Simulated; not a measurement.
# Eu2Ir4, r2SCAN: a self-consistent calculation at fixed positions

Program: an electronic-structure code (development build), plane waves with its own PAW datasets. The cell is a known structure type with other elements put in, then strained and with its atoms displaced. It was generated, and needn't be a real material.

## Input

Lengths are in Å, energies in eV and positions fractional. Keys for the starting density, mixing and convergence are left out.

```yaml
crystal:
  lattice:
    - [0.013709, 4.03469, 3.916769]
    - [3.979125, 0.009762, 3.920716]
    - [4.013058, 4.072569, -0.02417]
  atoms:
    - { symbol: Eu, position: [0.013223, 0.921717, 0.002669] }
    - { symbol: Eu, position: [0.277072, 0.224455, 0.235107] }
    - { symbol: Ir, position: [0.647682, 0.607424, 0.597543] }
    - { symbol: Ir, position: [0.131709, 0.57026, 0.649481] }
    - { symbol: Ir, position: [0.598627, 0.62064, 0.109755] }
    - { symbol: Ir, position: [0.587219, 0.143411, 0.622827] }
kpoints:
  mp_grid: { grid: [4, 4, 4], shift: [0.0, 0.5, 0.5] }
magnetization:
  spin_polarized: false
scf:
  occupations: { method: fermi_dirac }
hamiltonian:
  pseudopotentials: { kind: paw }
  xc: r2scan
basis:
  ecutwfc: 500
```

## Result

- Free energy: -65343.3978 eV per cell, -10890.5663 eV per atom (its zero depends on the PAW datasets)
- Energy extrapolated to zero smearing: -65343.2571 eV per cell
- Valence electrons: 102
- k-points at the start of the run: 32
- Spin: not polarised

Electrons near each atom are the smooth valence density's integral over a sphere (radii in Å: Eu 1.40, Ir 1.40). The spheres may overlap, only waves up to 11 Å⁻¹ are summed, and the values aren't ionic charges.

| Atom | Electrons |
|---|---|
| Eu 1 | 14.69 |
| Eu 2 | 14.68 |
| Ir 3 | 15.84 |
| Ir 4 | 15.90 |
| Ir 5 | 15.84 |
| Ir 6 | 15.90 |

Long-wave Fourier components of the smooth valence density, as its integral over the cell times exp(-iG·r), in electrons:

| h k l | d, Å | Re | Im |
|---|---|---|---|
| 0 0 1 | 4.643 | -4.15 | 6.40 |
| 1 1 1 | 4.605 | -3.67 | -4.87 |
| 0 1 0 | 4.591 | -10.7 | 6.29 |
| 1 0 0 | 4.585 | -10.8 | 1.94 |
| 1 0 1 | 4.048 | 2.67 | -0.56 |
| 0 1 1 | 3.989 | 4.64 | 3.02 |
| 1 1 0 | 3.931 | -4.18 | 4.36 |
| 1 1 2 | 2.858 | 18.4 | -0.26 |
| 0 1 -1 | 2.830 | 15.7 | 10.8 |
| 1 -1 0 | 2.825 | 16.8 | -8.63 |
| 2 1 1 | 2.810 | 15.8 | 8.47 |
| 1 0 -1 | 2.807 | 16.8 | -5.48 |
| 1 2 1 | 2.793 | 12.9 | 13.8 |
| 1 0 2 | 2.445 | 11.9 | 24.1 |

This state isn't known to be the ground state.
